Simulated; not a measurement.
# Pd3Co, r2SCAN: a self-consistent calculation at fixed positions

Program: an electronic-structure code (development build), plane waves with its own PAW datasets. The cell is a known structure type with other elements put in, at an estimated volume. It was generated, and needn't be a real material.

## Input

Lengths are in Å, energies in eV and positions fractional. Keys for the starting density, mixing and convergence are left out.

```yaml
crystal:
  lattice:
    - [3.77933, 0.0, 0.0]
    - [0.0, 3.77933, 0.0]
    - [0.0, 0.0, 3.77933]
  atoms:
    - { symbol: Pd, position: [0.0, 0.5, 0.5] }
    - { symbol: Pd, position: [0.5, 0.0, 0.5] }
    - { symbol: Pd, position: [0.5, 0.5, 0.0] }
    - { symbol: Co, position: [0.0, 0.0, 0.0] }
kpoints:
  mp_grid: { grid: [5, 5, 5], shift: [0.0, 0.0, 0.0] }
magnetization:
  spin_polarized: false
scf:
  occupations: { method: fermi_dirac, width: 0.0967 }
  lower_state_search: "off"
hamiltonian:
  pseudopotentials: { kind: paw }
  xc: r2scan
basis:
  ecutwfc: 500
```

## Result

- Free energy: -26087.7830 eV per cell, -6521.9458 eV per atom (its zero depends on the PAW datasets)
- Energy extrapolated to zero smearing: -26087.6562 eV per cell
- Valence electrons: 71
- k-points at the start of the run: 10
- Spin: not polarised

Electrons near each atom are the smooth valence density's integral over a sphere (radii in Å: Pd 1.40, Co 1.39). The spheres may overlap, only waves up to 11 Å⁻¹ are summed, and the values aren't ionic charges.

| Atom | Electrons |
|---|---|
| Pd 1 | 17.53 |
| Pd 2 | 17.53 |
| Pd 3 | 17.53 |
| Co 4 | 16.61 |

Long-wave Fourier components of the smooth valence density, as its integral over the cell times exp(-iG·r), in electrons:

| h k l | d, Å | Re | Im |
|---|---|---|---|
| 0 0 1 | 3.779 | 0.36 | 0.00 |
| 0 1 0 | 3.779 | 0.36 | 0.00 |
| 1 0 0 | 3.779 | 0.36 | 0.00 |
| 0 1 1 | 2.672 | 1.27 | 0.00 |
| 0 1 -1 | 2.672 | 1.27 | 0.00 |
| 1 0 1 | 2.672 | 1.27 | 0.00 |
| 1 0 -1 | 2.672 | 1.27 | 0.00 |
| 1 1 0 | 2.672 | 1.27 | 0.00 |
| 1 -1 0 | 2.672 | 1.27 | 0.00 |
| 1 1 1 | 2.182 | 35.3 | 0.00 |
| 1 1 -1 | 2.182 | 35.3 | 0.00 |
| 1 -1 1 | 2.182 | 35.3 | 0.00 |
| 1 -1 -1 | 2.182 | 35.3 | 0.00 |
| 0 0 2 | 1.890 | 29.4 | 0.00 |

This state isn't known to be the ground state.
